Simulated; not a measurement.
# As3Cd8, r2SCAN: a self-consistent calculation at fixed positions

Program: an electronic-structure code (development build), plane waves with its own PAW datasets. The cell is a crystal's, with a point defect. It was generated, and needn't be a real material.

## Input

Lengths are in Å, energies in eV and positions fractional. Keys for the starting density, mixing and convergence are left out.

```yaml
crystal:
  lattice:
    - [-4.244495, -0.010087, 4.218884]
    - [4.204164, -0.189321, 4.178552]
    - [-0.179234, 8.499305, -0.199408]
  atoms:
    - { symbol: As, position: [0.992195, 0.986496, 0.978575] }
    - { symbol: As, position: [0.015915, 0.530158, 0.260767] }
    - { symbol: As, position: [0.496243, 0.9912, 0.743973] }
    - { symbol: Cd, position: [0.993471, 0.265932, 0.608488] }
    - { symbol: Cd, position: [0.481632, 0.739227, 0.126295] }
    - { symbol: Cd, position: [0.248718, 0.497255, 0.86822] }
    - { symbol: Cd, position: [0.758755, 0.989185, 0.372756] }
    - { symbol: Cd, position: [0.273059, 0.988641, 0.362503] }
    - { symbol: Cd, position: [0.765896, 0.489893, 0.878553] }
    - { symbol: Cd, position: [0.016906, 0.770323, 0.621624] }
    - { symbol: Cd, position: [0.489184, 0.247613, 0.118061] }
kpoints:
  mp_grid: { grid: [3, 3, 2], shift: [0.0, 0.0, 0.0] }
magnetization:
  spin_polarized: false
scf:
  occupations: { method: fermi_dirac }
  lower_state_search: "off"
hamiltonian:
  pseudopotentials: { kind: paw }
  xc: r2scan
basis:
  ecutwfc: 500
```

## Result

- Free energy: -80735.2021 eV per cell, -7339.5638 eV per atom (its zero depends on the PAW datasets)
- Energy extrapolated to zero smearing: -80735.1252 eV per cell
- Valence electrons: 205
- k-points at the start of the run: 10
- Spin: not polarised

Electrons near each atom are the smooth valence density's integral over a sphere (radii in Å: As 1.40, Cd 1.40). The spheres may overlap, only waves up to 11 Å⁻¹ are summed, and the values aren't ionic charges.

| Atom | Electrons |
|---|---|
| As 1 | 13.62 |
| As 2 | 13.63 |
| As 3 | 13.59 |
| Cd 4 | 18.67 |
| Cd 5 | 18.70 |
| Cd 6 | 18.66 |
| Cd 7 | 18.66 |
| Cd 8 | 18.69 |
| Cd 9 | 18.63 |
| Cd 10 | 18.62 |
| Cd 11 | 18.63 |

Long-wave Fourier components of the smooth valence density, as its integral over the cell times exp(-iG·r), in electrons:

| h k l | d, Å | Re | Im |
|---|---|---|---|
| 0 0 1 | 8.486 | 12.4 | -0.26 |
| 1 0 0 | 5.984 | 13.6 | -5.34 |
| 0 1 0 | 5.918 | 13.0 | 5.32 |
| 0 1 -1 | 5.006 | -38.4 | 20.0 |
| 1 0 -1 | 4.899 | -32.8 | -25.5 |
| 1 0 1 | 4.882 | -37.2 | 23.6 |
| 0 1 1 | 4.716 | -30.1 | -22.3 |
| 0 0 2 | 4.243 | -10.8 | 4.06 |
| 1 -1 0 | 4.221 | -17.7 | -0.78 |
| 1 1 0 | 4.195 | -9.55 | 3.91 |
| 1 -1 1 | 3.845 | 12.2 | -3.23 |
| 1 1 -1 | 3.834 | 10.3 | -0.50 |
| 1 -1 -1 | 3.717 | 14.1 | -2.91 |
| 1 1 1 | 3.692 | 13.1 | 3.77 |

This state isn't known to be the ground state.
